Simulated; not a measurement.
# CdBr2, r2SCAN: a self-consistent calculation at fixed positions

Program: an electronic-structure code (development build), plane waves with its own PAW datasets. The cell is a known structure type with other elements put in, then strained and with its atoms displaced. It was generated, and needn't be a real material.

## Input

Lengths are in Å, energies in eV and positions fractional. Keys for the starting density, mixing and convergence are left out.

```yaml
crystal:
  lattice:
    - [-0.006478, 3.267736, 3.270187]
    - [3.254305, -0.00416, 3.267869]
    - [3.249535, 3.260648, 0.00061]
  atoms:
    - { symbol: Cd, position: [0.949088, 0.054391, 0.919073] }
    - { symbol: Br, position: [0.261429, 0.203263, 0.252123] }
    - { symbol: Br, position: [0.807196, 0.737488, 0.729149] }
kpoints:
  mp_grid: { grid: [5, 5, 5], shift: [0.5, 0.5, 0.5] }
magnetization:
  spin_polarized: false
scf:
  occupations: { method: fermi_dirac }
  lower_state_search: "off"
hamiltonian:
  pseudopotentials: { kind: paw }
  xc: r2scan
basis:
  ecutwfc: 500
```

## Result

- Free energy: -13855.0509 eV per cell, -4618.3503 eV per atom (its zero depends on the PAW datasets)
- Energy extrapolated to zero smearing: -13855.0509 eV per cell
- Valence electrons: 34
- k-points at the start of the run: 63
- Spin: not polarised

Electrons near each atom are the smooth valence density's integral over a sphere (radii in Å: Cd 1.40, Br 1.40). The spheres may overlap, only waves up to 11 Å⁻¹ are summed, and the values aren't ionic charges.

| Atom | Electrons |
|---|---|
| Cd 1 | 18.73 |
| Br 2 | 6.28 |
| Br 3 | 6.30 |

Long-wave Fourier components of the smooth valence density, as the integral over the cell of the density times exp(-iG·r), in electrons:

| h k l | d, Å | Re | Im |
|---|---|---|---|
| 1 0 0 | 3.774 | 15.6 | 4.52 |
| 0 1 0 | 3.771 | 15.2 | -4.92 |
| 1 1 1 | 3.764 | 12.0 | 7.06 |
| 0 0 1 | 3.763 | 12.7 | 7.35 |
| 1 1 0 | 3.269 | 7.61 | -0.11 |
| 1 0 1 | 3.266 | 2.92 | 11.6 |
| 0 1 1 | 3.255 | 7.41 | 0.72 |
| 2 1 1 | 2.312 | 10.3 | 7.39 |
| 1 -1 0 | 2.310 | 11.3 | 5.59 |
| 0 1 -1 | 2.309 | 10.1 | -7.86 |
| 1 0 -1 | 2.307 | 13.5 | -2.82 |
| 1 2 1 | 2.306 | 13.6 | 2.17 |
| 1 1 2 | 2.302 | 8.81 | 9.40 |
| 2 1 0 | 1.972 | 8.16 | 2.84 |

This state isn't known to be the ground state.
